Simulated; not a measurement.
# ErTe2Co3YZn, a composed functional: a self-consistent calculation at fixed positions

Program: an electronic-structure code (development build), plane waves with its own PAW datasets. The cell is a stack of two films. It was generated, and needn't be a real material.

## Input

Lengths are in Å, energies in eV and positions fractional. Keys for the starting density, mixing and convergence are left out.

```yaml
crystal:
  lattice:
    - [5.578535, 0.032429, -0.167729]
    - [-0.021127, -3.487297, 0.100806]
    - [-0.257344, -0.237404, 8.5725]
  atoms:
    - { symbol: Er, position: [0.507817, 0.202639, 0.559412] }
    - { symbol: Te, position: [0.569855, 0.189768, 0.114534] }
    - { symbol: Te, position: [0.993579, 0.284799, 0.315806] }
    - { symbol: Co, position: [0.739673, 0.697753, 0.205438] }
    - { symbol: Co, position: [0.02286, 0.721715, 0.565296] }
    - { symbol: Co, position: [0.255505, 0.754492, 0.205003] }
    - { symbol: "Y", position: [0.84121, 0.157015, 0.831339] }
    - { symbol: Zn, position: [0.302074, 0.698922, 0.857585] }
kpoints:
  mp_grid: { grid: [3, 5, 2], shift: [0.5, 0.0, 0.0] }
magnetization:
  spin_polarized: false
scf:
  occupations: { method: fermi_dirac }
  lower_state_search: "off"
hamiltonian:
  pseudopotentials: { kind: paw }
  xc:
    exchange: { pbe: { weight: 1.0, kappa: 0.544, mu: 0.1322 } }
    correlation: pbe
basis:
  ecutwfc: 420
```

## Result

- Free energy: -48095.4410 eV per cell, -6011.9301 eV per atom (its zero depends on the PAW datasets)
- Energy extrapolated to zero smearing: -48095.0468 eV per cell
- Valence electrons: 128
- k-points at the start of the run: 16
- Spin: not polarised

Electrons near each atom are the smooth valence density's integral over a sphere (radii in Å: Er 1.40, Te 1.40, Co 1.39, Y 1.40, Zn 1.40). The spheres may overlap, only waves up to 11 Å⁻¹ are summed, and the values aren't ionic charges.

| Atom | Electrons |
|---|---|
| Er 1 | 19.95 |
| Te 2 | 14.85 |
| Te 3 | 14.48 |
| Co 4 | 17.99 |
| Co 5 | 16.27 |
| Co 6 | 16.74 |
| Y 7 | 8.89 |
| Zn 8 | 11.05 |

Long-wave Fourier components of the smooth valence density, as its integral over the cell times exp(-iG·r), in electrons:

| h k l | d, Å | Re | Im |
|---|---|---|---|
| 0 0 1 | 8.551 | -7.99 | -23.1 |
| 1 0 0 | 5.571 | -2.78 | 2.01 |
| 1 0 -1 | 4.800 | -17.1 | 4.17 |
| 1 0 1 | 4.545 | -4.25 | -0.13 |
| 0 0 2 | 4.275 | -14.4 | -25.3 |
| 1 0 -2 | 3.494 | -18.1 | -20.1 |
| 0 1 0 | 3.483 | 0.31 | 8.18 |
| 1 0 2 | 3.298 | -3.09 | 16.7 |
| 0 1 1 | 3.291 | 7.74 | 13.4 |
| 0 1 -1 | 3.164 | -7.00 | 4.09 |
| 1 -1 0 | 2.966 | -27.1 | -16.3 |
| 1 1 0 | 2.941 | 9.18 | 20.9 |
| 1 -1 -1 | 2.874 | -3.79 | 22.7 |
| 0 0 3 | 2.850 | -37.2 | 39.3 |

This state isn't known to be the ground state.
